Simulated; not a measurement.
# Hg2O8W2, r2SCAN with spin-orbit coupling: a self-consistent calculation at fixed positions

Program: an electronic-structure code (development build), plane waves with its own PAW datasets. The cell is a crystal's, with a point defect. It was generated, and needn't be a real material. It carries a charge of -1 e.

## Input

Lengths are in Å, energies in eV and positions fractional. Keys for the starting density, mixing and convergence are left out.

```yaml
crystal:
  lattice:
    - [0.018769, 6.042848, -0.001893]
    - [5.661171, -3.003692, 0.028949]
    - [1.997903, 0.007811, -4.855865]
  atoms:
    - { symbol: Hg, position: [0.491285, 0.499725, 0.008582] }
    - { symbol: Hg, position: [0.005417, 0.506621, 0.511902] }
    - { symbol: O, position: [0.170298, 0.9875, 0.75589] }
    - { symbol: W, position: [0.816893, 0.001563, 0.259217] }
    - { symbol: O, position: [0.174265, 0.182198, 0.977063] }
    - { symbol: O, position: [0.99636, 0.807475, 0.525151] }
    - { symbol: O, position: [0.813259, 0.802799, 0.026796] }
    - { symbol: O, position: [0.012005, 0.196997, 0.480699] }
    - { symbol: O, position: [0.490813, 0.250715, 0.508865] }
    - { symbol: W, position: [0.255609, 0.77364, 0.970498] }
    - { symbol: O, position: [0.526152, 0.767572, 0.480895] }
    - { symbol: O, position: [0.75809, 0.238655, 0.02752] }
kpoints:
  mp_grid: { grid: [4, 4, 4], shift: [0.0, 0.0, 0.5] }
magnetization:
  noncollinear: true
  spin_orbit: true
scf:
  occupations: { method: methfessel_paxton, width: 0.0918 }
hamiltonian:
  pseudopotentials: { kind: paw_fr }
  xc: r2scan
total_charge: -1
basis:
  ecutwfc: 500
```

## Result

- Free energy: -52870.6804 eV per cell, -4405.8900 eV per atom (its zero depends on the PAW datasets)
- Energy extrapolated to zero smearing: -52870.6807 eV per cell
- Valence electrons: 117
- k-points at the start of the run: 32
- Spin: spinor wavefunctions, with every site's spin moment under 0.01 μB

Electrons near each atom are the smooth valence density's integral over a sphere (radii in Å: Hg 1.40, O 0.95, W 1.40). The spheres may overlap, only waves up to 11 Å⁻¹ are summed, and the values aren't ionic charges.

| Atom | Electrons |
|---|---|
| Hg 1 | 18.71 |
| Hg 2 | 18.79 |
| O 3 | 5.63 |
| W 4 | 13.48 |
| O 5 | 5.59 |
| O 6 | 5.65 |
| O 7 | 5.67 |
| O 8 | 5.67 |
| O 9 | 5.36 |
| W 10 | 12.65 |
| O 11 | 5.78 |
| O 12 | 5.74 |

Long-wave Fourier components of the smooth valence density, as the integral over the cell of the density times exp(-iG·r), in electrons:

| h k l | d, Å | Re | Im |
|---|---|---|---|
| 0 1 0 | 5.255 | -6.98 | 6.26 |
| 1 0 0 | 5.251 | 11.5 | -1.35 |
| 1 -1 0 | 5.226 | 6.16 | 4.97 |
| 0 0 1 | 4.866 | 4.30 | -4.03 |
| 0 1 1 | 4.515 | -1.07 | -0.60 |
| 1 0 1 | 3.960 | -8.89 | -4.24 |
| 1 -1 -1 | 3.947 | 5.91 | 4.24 |
| 1 0 -1 | 3.275 | -37.2 | -5.19 |
| 1 -1 1 | 3.270 | 32.6 | -3.60 |
| 1 1 1 | 3.065 | 39.0 | -3.75 |
| 1 -2 -1 | 3.049 | -35.6 | 0.41 |
| 0 1 -1 | 3.045 | 2.60 | 5.46 |
| 1 1 0 | 3.038 | 12.3 | 2.96 |
| 1 -2 0 | 3.023 | 6.49 | 5.49 |

A later search on this cell and these settings reached a state 94 meV per atom lower, so the state above isn't the ground state.
